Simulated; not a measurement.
# FeO3Ba, PBE: a self-consistent calculation at fixed positions

Program: an electronic-structure code (development build), plane waves with its own PAW datasets. The cell is strained, with displaced atoms. It was generated, and needn't be a real material.

## Input

Lengths are in Å, energies in eV and positions fractional. Keys for the starting density, mixing and convergence are left out.

```yaml
crystal:
  lattice:
    - [3.970979, 0.019995, -0.034684]
    - [0.019995, 4.038773, -0.080905]
    - [-0.034684, -0.080905, 4.086543]
  atoms:
    - { symbol: Fe, position: [0.503202, 0.501735, 0.498282], spin: 4.0 }
    - { symbol: O, position: [0.503639, 0.510689, 0.001466] }
    - { symbol: O, position: [0.998361, 0.507543, 0.500035] }
    - { symbol: O, position: [0.500699, 0.999625, 0.497652] }
    - { symbol: Ba, position: [0.994958, 0.002306, 0.992036] }
kpoints:
  mp_grid: { grid: [5, 5, 5], shift: [0.5, 0.0, 0.5] }
magnetization:
  spin_polarized: true
scf:
  occupations: { method: fermi_dirac }
hamiltonian:
  pseudopotentials: { kind: paw }
  xc: pbe
basis:
  ecutwfc: 420
```

## Result

- Free energy: -12134.3563 eV per cell, -2426.8713 eV per atom (its zero depends on the PAW datasets)
- Energy extrapolated to zero smearing: -12134.3343 eV per cell
- Valence electrons: 44
- k-points at the start of the run: 63
- Spin: collinear
- Total spin moment of the cell: about 3.8 μB

Electrons near each atom are the smooth valence density's integral over a sphere (radii in Å: Fe 1.40, O 0.95, Ba 1.40). The spheres may overlap, only waves up to 11 Å⁻¹ are summed, and the values aren't ionic charges. The spin moments are the program's own, from other spheres that don't overlap.

| Atom | Electrons | Spin moment, μB |
|---|---|---|
| Fe 1 | 15.88 | 2.92 |
| O 2 | 5.59 | 0.16 |
| O 3 | 5.61 | 0.19 |
| O 4 | 5.59 | 0.16 |
| Ba 5 | 7.42 | 0.01 |

Long-wave Fourier components of the smooth valence density, as the integral over the cell of the density times exp(-iG·r), in electrons:

| h k l | d, Å | Re | Im |
|---|---|---|---|
| 0 0 1 | 4.084 | -12.6 | 0.01 |
| 0 1 0 | 4.036 | -12.6 | 0.67 |
| 1 0 0 | 3.970 | -12.6 | 0.62 |
| 0 1 -1 | 2.929 | 9.87 | -0.35 |
| 1 0 -1 | 2.871 | 9.68 | -0.47 |
| 1 1 0 | 2.844 | 9.58 | -0.51 |
| 1 0 1 | 2.823 | 9.51 | 0.28 |
| 1 -1 0 | 2.817 | 9.51 | 0.01 |
| 0 1 1 | 2.815 | 9.50 | 0.16 |
| 1 1 -1 | 2.379 | 3.42 | -0.15 |
| 1 -1 1 | 2.336 | 3.21 | 0.53 |
| 1 -1 -1 | 2.302 | 3.06 | 0.51 |
| 1 1 1 | 2.291 | 2.99 | -0.14 |
| 0 0 2 | 2.042 | 18.8 | 0.32 |

This state isn't known to be the ground state.
